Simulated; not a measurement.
# Pb8O4F4Cl4, a composed functional: a self-consistent calculation at fixed positions

Program: an electronic-structure code (development build), plane waves with its own PAW datasets. The cell is disordered. It was generated, and needn't be a real material.

## Input

Lengths are in Å, energies in eV and positions fractional. Keys for the starting density, mixing and convergence are left out.

```yaml
crystal:
  lattice:
    - [8.008915, -0.158013, 1.355677]
    - [0.092428, 7.846461, 1.17741]
    - [-1.388336, -0.926453, 6.563584]
  atoms:
    - { symbol: Pb, position: [0.601715, 0.745988, 0.983688] }
    - { symbol: Pb, position: [0.070815, 0.203697, 0.16429] }
    - { symbol: Pb, position: [0.67522, 0.20635, 0.261887] }
    - { symbol: Pb, position: [0.388482, 0.39675, 0.97748] }
    - { symbol: Pb, position: [0.574565, 0.098975, 0.717916] }
    - { symbol: Pb, position: [0.900483, 0.835866, 0.674448] }
    - { symbol: Pb, position: [0.146657, 0.154845, 0.647364] }
    - { symbol: Pb, position: [0.305238, 0.492125, 0.458091] }
    - { symbol: O, position: [0.747975, 0.870114, 0.315388] }
    - { symbol: O, position: [0.914135, 0.8832, 0.075258] }
    - { symbol: O, position: [0.109735, 0.874002, 0.301888] }
    - { symbol: O, position: [0.869018, 0.557529, 0.898019] }
    - { symbol: F, position: [0.080131, 0.429065, 0.852353] }
    - { symbol: F, position: [0.705179, 0.36568, 0.890643] }
    - { symbol: F, position: [0.983053, 0.515259, 0.587539] }
    - { symbol: F, position: [0.268841, 0.683078, 0.133693] }
    - { symbol: Cl, position: [0.376012, 0.003923, 0.354069] }
    - { symbol: Cl, position: [0.000366, 0.598538, 0.218955] }
    - { symbol: Cl, position: [0.288016, 0.945062, 0.976228] }
    - { symbol: Cl, position: [0.553588, 0.754577, 0.539561] }
kpoints:
  mp_grid: { grid: [3, 3, 3], shift: [0.5, 0.0, 0.0] }
magnetization:
  spin_polarized: false
scf:
  occupations: { method: fermi_dirac }
  lower_state_search: "off"
hamiltonian:
  pseudopotentials: { kind: paw }
  xc: { exchange: rpw86, correlation: lda }
basis:
  ecutwfc: 420
```

## Result

- Free energy: -106759.7142 eV per cell, -5337.9857 eV per atom (its zero depends on the PAW datasets)
- Energy extrapolated to zero smearing: -106759.4708 eV per cell
- Valence electrons: 192
- k-points at the start of the run: 14
- Spin: not polarised

Electrons near each atom are the smooth valence density's integral over a sphere (radii in Å: Pb 1.40, O 0.95, F 0.96, Cl 1.28). The spheres may overlap, only waves up to 11 Å⁻¹ are summed, and the values aren't ionic charges.

| Atom | Electrons |
|---|---|
| Pb 1 | 11.81 |
| Pb 2 | 11.83 |
| Pb 3 | 11.85 |
| Pb 4 | 11.91 |
| Pb 5 | 11.92 |
| Pb 6 | 11.77 |
| Pb 7 | 11.89 |
| Pb 8 | 11.81 |
| O 9 | 5.35 |
| O 10 | 5.31 |
| O 11 | 5.30 |
| O 12 | 5.28 |
| F 13 | 6.61 |
| F 14 | 6.61 |
| F 15 | 6.59 |
| F 16 | 6.64 |
| Cl 17 | 6.23 |
| Cl 18 | 6.01 |
| Cl 19 | 6.20 |
| Cl 20 | 6.21 |

Long-wave Fourier components of the smooth valence density, as its integral over the cell times exp(-iG·r), in electrons:

| h k l | d, Å | Re | Im |
|---|---|---|---|
| 1 0 0 | 8.117 | 6.08 | -5.59 |
| 0 1 0 | 7.934 | 1.76 | -1.26 |
| 0 0 1 | 6.768 | 13.5 | -0.60 |
| 1 1 0 | 5.723 | -17.3 | 14.5 |
| 1 -1 0 | 5.625 | 7.57 | 7.34 |
| 1 0 -1 | 5.298 | 4.16 | 6.85 |
| 0 1 1 | 5.166 | -6.35 | -5.86 |
| 0 1 -1 | 5.131 | -14.8 | 5.50 |
| 1 0 1 | 5.104 | -13.9 | 3.99 |
| 1 1 -1 | 4.418 | 4.24 | 11.3 |
| 1 -1 -1 | 4.394 | -3.94 | -10.9 |
| 1 1 1 | 4.324 | 9.64 | -33.1 |
| 1 -1 1 | 4.261 | 10.7 | 2.03 |
| 2 0 0 | 4.059 | 3.74 | -13.6 |

This state isn't known to be the ground state.
